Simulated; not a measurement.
# PYbRh3, a composed functional: a self-consistent calculation at fixed positions

Program: an electronic-structure code (development build), plane waves with its own PAW datasets. The cell is a known structure type with other elements put in, then strained and with its atoms displaced. It was generated, and needn't be a real material.

## Input

Lengths are in Å, energies in eV and positions fractional. Keys for the starting density, mixing and convergence are left out.

```yaml
crystal:
  lattice:
    - [4.383006, 0.008247, -0.015311]
    - [0.008247, 4.440448, 0.009459]
    - [-0.015311, 0.009459, 4.509944]
  atoms:
    - { symbol: P, position: [0.505539, 0.491765, 0.516068] }
    - { symbol: Yb, position: [0.000106, 0.007097, 0.001128], spin: 1.0 }
    - { symbol: Rh, position: [0.992566, 0.513982, 0.498294], spin: -1.0 }
    - { symbol: Rh, position: [0.476224, 0.010748, 0.500567], spin: 1.0 }
    - { symbol: Rh, position: [0.513623, 0.513505, 0.025328], spin: -1.0 }
kpoints:
  mp_grid: { grid: [3, 2, 2], shift: [0, 0, 0] }
magnetization:
  spin_polarized: true
scf:
  occupations: { method: fermi_dirac }
hamiltonian:
  pseudopotentials: { kind: paw }
  xc:
    exchange: hjs_pbesol
    correlation: pbesol
    exx: { coeff: 0.204, omega: 0.218 }
basis:
  ecutwfc: 420
```

## Result

The hybrid ran on the mesh above. Its free energy and density were then corrected to a 4×4×4 mesh, by adding the change that a PBEsol run showed between the two meshes.

- Free energy: -33511.9519 eV per cell, -6702.3904 eV per atom (its zero depends on the PAW datasets)
- Valence electrons: 80
- k-points at the start of the run: 8
- Spin: collinear
- Total spin moment of the cell: about 0.2 μB

Electrons near each atom are the smooth valence density's integral over a sphere (radii in Å: P 1.39, Yb 1.40, Rh 1.40). The spheres may overlap, only waves up to 11 Å⁻¹ are summed, and the values aren't ionic charges. The spin moments are the program's own, from other spheres that don't overlap.

| Atom | Electrons | Spin moment, μB |
|---|---|---|
| P 1 | 6.05 | -0.01 |
| Yb 2 | 21.94 | 0.41 |
| Rh 3 | 16.53 | -0.05 |
| Rh 4 | 16.48 | 0.02 |
| Rh 5 | 16.43 | -0.06 |

Long-wave Fourier components of the smooth valence density, as its integral over the cell times exp(-iG·r), in electrons:

| h k l | d, Å | Re | Im |
|---|---|---|---|
| 0 0 1 | 4.510 | 2.75 | -2.12 |
| 0 1 0 | 4.440 | 3.00 | 0.38 |
| 1 0 0 | 4.383 | 3.14 | -0.12 |
| 0 1 1 | 3.171 | 7.91 | 1.72 |
| 0 1 -1 | 3.157 | 7.54 | -1.54 |
| 1 0 -1 | 3.154 | 7.44 | 0.68 |
| 1 0 1 | 3.132 | 7.72 | 3.29 |
| 1 1 0 | 3.125 | 7.37 | -3.06 |
| 1 -1 0 | 3.114 | 7.82 | -3.36 |
| 1 -1 -1 | 2.572 | 41.0 | 5.42 |
| 1 1 -1 | 2.571 | 41.3 | -0.48 |
| 1 1 1 | 2.566 | 40.8 | -3.25 |
| 1 -1 1 | 2.553 | 40.7 | 2.58 |
| 0 0 2 | 2.255 | 37.4 | -2.73 |

This state isn't known to be the ground state.
